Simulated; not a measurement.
# F6TiAgSnSe4Cu2Hg, r2SCAN: a self-consistent calculation at fixed positions

Program: an electronic-structure code (development build), plane waves with its own PAW datasets. The cell is a stack of two films. It was generated, and needn't be a real material.

## Input

Lengths are in Å, energies in eV and positions fractional. Keys for the starting density, mixing and convergence are left out.

```yaml
crystal:
  lattice:
    - [7.995436, -0.019883, -0.05334]
    - [-1.84513, 6.205066, 0.004556]
    - [-0.045342, -0.008499, 6.864602]
  atoms:
    - { symbol: F, position: [0.45358, 0.556632, 0.243605] }
    - { symbol: F, position: [0.601387, 0.13742, 0.22756] }
    - { symbol: Ti, position: [0.307059, 0.4649, 0.051813] }
    - { symbol: F, position: [0.825731, 0.515761, 0.2639] }
    - { symbol: F, position: [0.218105, 0.117389, 0.154185] }
    - { symbol: F, position: [0.165026, 0.597495, 0.220725] }
    - { symbol: F, position: [0.889299, 0.09556, 0.220871] }
    - { symbol: Ag, position: [0.03173, 0.829438, 0.249443] }
    - { symbol: Sn, position: [0.20882, 0.70903, 0.533035] }
    - { symbol: Se, position: [0.108864, 0.292463, 0.547119] }
    - { symbol: Se, position: [0.055092, 0.81473, 0.828041] }
    - { symbol: Se, position: [0.585481, 0.775099, 0.571833] }
    - { symbol: Se, position: [0.551227, 0.306186, 0.859148] }
    - { symbol: Cu, position: [0.203702, 0.188965, 0.847357] }
    - { symbol: Cu, position: [0.70822, 0.68886, 0.824173] }
    - { symbol: Hg, position: [0.703258, 0.164818, 0.540518] }
kpoints:
  mp_grid: { grid: [3, 3, 3], shift: [0.0, 0.0, 0.0] }
magnetization:
  spin_polarized: false
scf:
  occupations: { method: gaussian, width: 0.0293 }
  lower_state_search: "off"
hamiltonian:
  pseudopotentials: { kind: paw }
  xc: r2scan
basis:
  ecutwfc: 500
```

## Result

- Free energy: -70002.8364 eV per cell, -4375.1773 eV per atom (its zero depends on the PAW datasets)
- Energy extrapolated to zero smearing: -70002.8342 eV per cell
- Valence electrons: 209
- k-points at the start of the run: 14
- Spin: not polarised

Electrons near each atom are the smooth valence density's integral over a sphere (radii in Å: F 0.96, Ti 1.40, Ag 1.40, Sn 1.40, Se 1.40, Cu 1.40, Hg 1.40). The spheres may overlap, only waves up to 11 Å⁻¹ are summed, and the values aren't ionic charges.

| Atom | Electrons |
|---|---|
| F 1 | 6.73 |
| F 2 | 6.58 |
| Ti 3 | 11.31 |
| F 4 | 6.60 |
| F 5 | 6.68 |
| F 6 | 6.77 |
| F 7 | 6.60 |
| Ag 8 | 18.03 |
| Sn 9 | 12.14 |
| Se 10 | 14.92 |
| Se 11 | 15.04 |
| Se 12 | 15.12 |
| Se 13 | 14.83 |
| Cu 14 | 18.71 |
| Cu 15 | 18.49 |
| Hg 16 | 18.44 |

Long-wave Fourier components of the smooth valence density, as its integral over the cell times exp(-iG·r), in electrons:

| h k l | d, Å | Re | Im |
|---|---|---|---|
| 1 0 0 | 7.658 | 11.7 | -9.72 |
| 0 0 1 | 6.864 | -5.28 | 12.8 |
| 0 1 0 | 6.200 | -0.11 | 2.19 |
| 1 -1 0 | 5.684 | 26.4 | -7.99 |
| 1 0 -1 | 5.146 | 6.39 | 0.28 |
| 1 0 1 | 5.077 | -8.63 | -33.4 |
| 0 1 -1 | 4.607 | -12.8 | -6.86 |
| 0 1 1 | 4.595 | -3.55 | -3.93 |
| 1 -1 -1 | 4.394 | 34.6 | -59.3 |
| 1 -1 1 | 4.361 | 43.4 | -11.3 |
| 1 1 0 | 4.257 | 8.30 | 20.8 |
| 2 0 0 | 3.829 | -16.6 | -67.3 |
| 2 -1 0 | 3.779 | 6.85 | -34.0 |
| 1 1 -1 | 3.633 | -23.5 | 33.5 |

This state isn't known to be the ground state.
